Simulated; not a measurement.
# F6HoCs2Na, LDA with on-site exact exchange: a self-consistent calculation at fixed positions

Program: an electronic-structure code (development build), plane waves with its own PAW datasets. The cell is a known structure type with other elements put in, at an estimated volume. It was generated, and needn't be a real material.

## Input

Lengths are in Å, energies in eV and positions fractional. Keys for the starting density, mixing and convergence are left out.

```yaml
crystal:
  lattice:
    - [0.0, 4.51678956, 4.51678956]
    - [4.51678956, 0.0, 4.51678956]
    - [4.51678956, 4.51678956, 0.0]
  atoms:
    - { symbol: F, position: [0.75, 0.25, 0.25] }
    - { symbol: F, position: [0.25, 0.75, 0.25] }
    - { symbol: F, position: [0.25, 0.75, 0.75] }
    - { symbol: F, position: [0.75, 0.25, 0.75] }
    - { symbol: F, position: [0.25, 0.25, 0.75] }
    - { symbol: F, position: [0.75, 0.75, 0.25] }
    - { symbol: Ho, position: [0.0, 0.0, 0.0], spin: 4.0 }
    - { symbol: Cs, position: [0.25, 0.25, 0.25] }
    - { symbol: Cs, position: [0.75, 0.75, 0.75] }
    - { symbol: Na, position: [0.5, 0.5, 0.5] }
kpoints:
  mp_grid: { grid: [4, 4, 4], shift: [0.0, 0.0, 0.0] }
magnetization:
  spin_polarized: true
scf:
  occupations: { method: cold, width: 0.0386 }
hamiltonian:
  pseudopotentials: { kind: paw }
  xc: lda
  hubbard:
    projectors: all-electron-ortho-atomic
    sites: [{ species: Ho, l: f, exx: { coeff: 0.3 } }]
total_charge: -2
basis:
  ecutwfc: 420
```

## Result

- Free energy: -28316.4966 eV per cell, -2831.6497 eV per atom (its zero depends on the PAW datasets)
- Energy extrapolated to zero smearing: -28316.4965 eV per cell
- Valence electrons: 92
- k-points at the start of the run: 36 (the crystal's symmetry wasn't imposed)
- Spin: collinear
- Total spin moment of the cell: about 5.1 μB

Electrons near each atom are the smooth valence density's integral over a sphere (radii in Å: F 0.96, Ho 1.40, Cs 1.40, Na 1.40). The spheres may overlap, only waves up to 11 Å⁻¹ are summed, and the values aren't ionic charges. The spin moments are the program's own, from other spheres that don't overlap.

| Atom | Electrons | Spin moment, μB |
|---|---|---|
| F 1 | 6.70 | 0.01 |
| F 2 | 6.70 | 0.01 |
| F 3 | 6.70 | 0.01 |
| F 4 | 6.70 | 0.01 |
| F 5 | 6.70 | 0.01 |
| F 6 | 6.70 | 0.01 |
| Ho 7 | 19.12 | 4.19 |
| Cs 8 | 6.77 | 0.04 |
| Cs 9 | 6.77 | 0.04 |
| Na 10 | 8.60 | 0.00 |

Eigenvalues of the Hubbard occupation matrices (spin up; spin down):

- Ho 7 4f: 1.00 1.00 1.00 1.00 1.00 1.00 1.00; 0.00 0.01 0.01 0.01 1.00 1.00 1.00

Long-wave Fourier components of the smooth valence density, as its integral over the cell times exp(-iG·r), in electrons:

| h k l | d, Å | Re | Im |
|---|---|---|---|
| 0 0 1 | 5.215 | 9.66 | 0.00 |
| 0 1 0 | 5.215 | 9.66 | 0.00 |
| 1 0 0 | 5.215 | 9.66 | 0.00 |
| 1 1 1 | 5.215 | 9.66 | 0.00 |
| 0 1 1 | 4.517 | 26.4 | 0.00 |
| 1 0 1 | 4.517 | 26.4 | 0.00 |
| 1 1 0 | 4.517 | 26.4 | 0.00 |
| 1 2 1 | 3.194 | 16.2 | 0.00 |
| 2 1 1 | 3.194 | 16.2 | 0.00 |
| 0 1 -1 | 3.194 | 16.2 | 0.00 |
| 1 0 -1 | 3.194 | 16.2 | 0.00 |
| 1 1 2 | 3.194 | 16.2 | 0.00 |
| 1 -1 0 | 3.194 | 16.2 | 0.00 |
| 1 1 -1 | 2.724 | 6.17 | 0.00 |

This state isn't known to be the ground state. An open f shell has many self-consistent states, and a run often ends in a higher one.
